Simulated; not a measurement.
# MnSe2, r2SCAN: a self-consistent calculation at fixed positions

Program: an electronic-structure code (development build), plane waves with its own PAW datasets. The cell is a crystal's, with a point defect. It was generated, and needn't be a real material.

## Input

Lengths are in Å, energies in eV and positions fractional. Keys for the starting density, mixing and convergence are left out.

```yaml
crystal:
  lattice:
    - [2.03432, 3.522136, -0.028146]
    - [-2.068219, 3.541708, -0.06987]
    - [0.068054, -0.092302, 6.800501]
  atoms:
    - { symbol: Mn, position: [0.34287, 0.336317, 0.004298] }
    - { symbol: Se, position: [0.334803, 0.33977, 0.39443] }
    - { symbol: Se, position: [0.655544, 0.646959, 0.874805] }
kpoints:
  mp_grid: { grid: [5, 5, 3], shift: [0.5, 0.5, 0.5] }
magnetization:
  spin_polarized: false
scf:
  occupations: { method: methfessel_paxton, width: 0.0201 }
  lower_state_search: "off"
hamiltonian:
  pseudopotentials: { kind: paw }
  xc: r2scan
basis:
  ecutwfc: 500
```

## Result

- Free energy: -14857.4558 eV per cell, -4952.4853 eV per atom (its zero depends on the PAW datasets)
- Energy extrapolated to zero smearing: -14857.4558 eV per cell
- Valence electrons: 47
- k-points at the start of the run: 38
- Spin: not polarised

Electrons near each atom are the smooth valence density's integral over a sphere (radii in Å: Mn 1.40, Se 1.40). The spheres may overlap, only waves up to 11 Å⁻¹ are summed, and the values aren't ionic charges.

| Atom | Electrons |
|---|---|
| Mn 1 | 14.09 |
| Se 2 | 14.58 |
| Se 3 | 14.95 |

Long-wave Fourier components of the smooth valence density, as its integral over the cell times exp(-iG·r), in electrons:

| h k l | d, Å | Re | Im |
|---|---|---|---|
| 0 0 1 | 6.798 | 12.4 | 0.92 |
| 0 1 0 | 3.561 | -19.5 | -10.1 |
| 1 0 0 | 3.533 | -18.9 | -9.67 |
| 1 1 0 | 3.531 | -14.1 | 9.38 |
| 0 0 2 | 3.399 | 13.8 | 22.4 |
| 0 1 -1 | 3.196 | 6.81 | 5.61 |
| 1 1 -1 | 3.169 | -17.1 | -6.45 |
| 1 0 1 | 3.139 | -18.5 | 4.49 |
| 1 0 -1 | 3.130 | 6.82 | 5.98 |
| 0 1 1 | 3.115 | -17.9 | 3.66 |
| 1 1 1 | 3.099 | 10.6 | -4.91 |
| 0 1 -2 | 2.498 | -5.71 | 0.63 |
| 1 1 -2 | 2.483 | -6.20 | 17.2 |
| 1 0 2 | 2.454 | -6.49 | -19.0 |

This state isn't known to be the ground state.
